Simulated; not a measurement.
# Na3Y, PBE: a self-consistent calculation at fixed positions

Program: an electronic-structure code (development build), plane waves with its own PAW datasets. The cell is a known structure type with other elements put in, then strained and with its atoms displaced. It was generated, and needn't be a real material.

## Input

Lengths are in Å, energies in eV and positions fractional. Keys for the starting density, mixing and convergence are left out.

```yaml
crystal:
  lattice:
    - [4.344228, 0.046453, 0.052128]
    - [0.046453, 4.337387, -0.016769]
    - [0.052128, -0.016769, 4.360641]
  atoms:
    - { symbol: Na, position: [0.002042, 0.507192, 0.49205] }
    - { symbol: Na, position: [0.511752, 0.999452, 0.47528] }
    - { symbol: Na, position: [0.49686, 0.49205, 0.008052] }
    - { symbol: "Y", position: [0.990318, 0.99657, 0.984314] }
kpoints:
  mp_grid: { grid: [4, 4, 4], shift: [0.0, 0.0, 0.5] }
magnetization:
  spin_polarized: false
scf:
  occupations: { method: fermi_dirac }
  lower_state_search: "off"
hamiltonian:
  pseudopotentials: { kind: paw }
  xc: pbe
basis:
  ecutwfc: 420
```

## Result

- Free energy: -8304.3844 eV per cell, -2076.0961 eV per atom (its zero depends on the PAW datasets)
- Energy extrapolated to zero smearing: -8304.3344 eV per cell
- Valence electrons: 38
- k-points at the start of the run: 32
- Spin: not polarised

Electrons near each atom are the smooth valence density's integral over a sphere (radii in Å: Na 1.40, Y 1.40). The spheres may overlap, only waves up to 11 Å⁻¹ are summed, and the values aren't ionic charges.

| Atom | Electrons |
|---|---|
| Na 1 | 8.57 |
| Na 2 | 8.57 |
| Na 3 | 8.58 |
| Y 4 | 8.98 |

Long-wave Fourier components of the smooth valence density, as its integral over the cell times exp(-iG·r), in electrons:

| h k l | d, Å | Re | Im |
|---|---|---|---|
| 0 0 1 | 4.360 | -0.09 | -1.20 |
| 1 0 0 | 4.343 | -0.17 | 0.75 |
| 0 1 0 | 4.337 | -0.17 | 0.15 |
| 1 0 1 | 3.114 | -1.44 | 1.34 |
| 1 1 0 | 3.102 | -1.39 | 1.75 |
| 0 1 -1 | 3.087 | -1.32 | -0.70 |
| 0 1 1 | 3.062 | -1.36 | -0.38 |
| 1 0 -1 | 3.040 | -1.57 | -1.74 |
| 1 -1 0 | 3.036 | -1.43 | 0.30 |
| 1 1 1 | 2.541 | 22.4 | 1.35 |
| 1 -1 1 | 2.518 | 22.3 | 1.06 |
| 1 1 -1 | 2.514 | 22.2 | -1.36 |
| 1 -1 -1 | 2.466 | 21.9 | -1.61 |
| 0 0 2 | 2.180 | 20.0 | 2.40 |

This state isn't known to be the ground state.
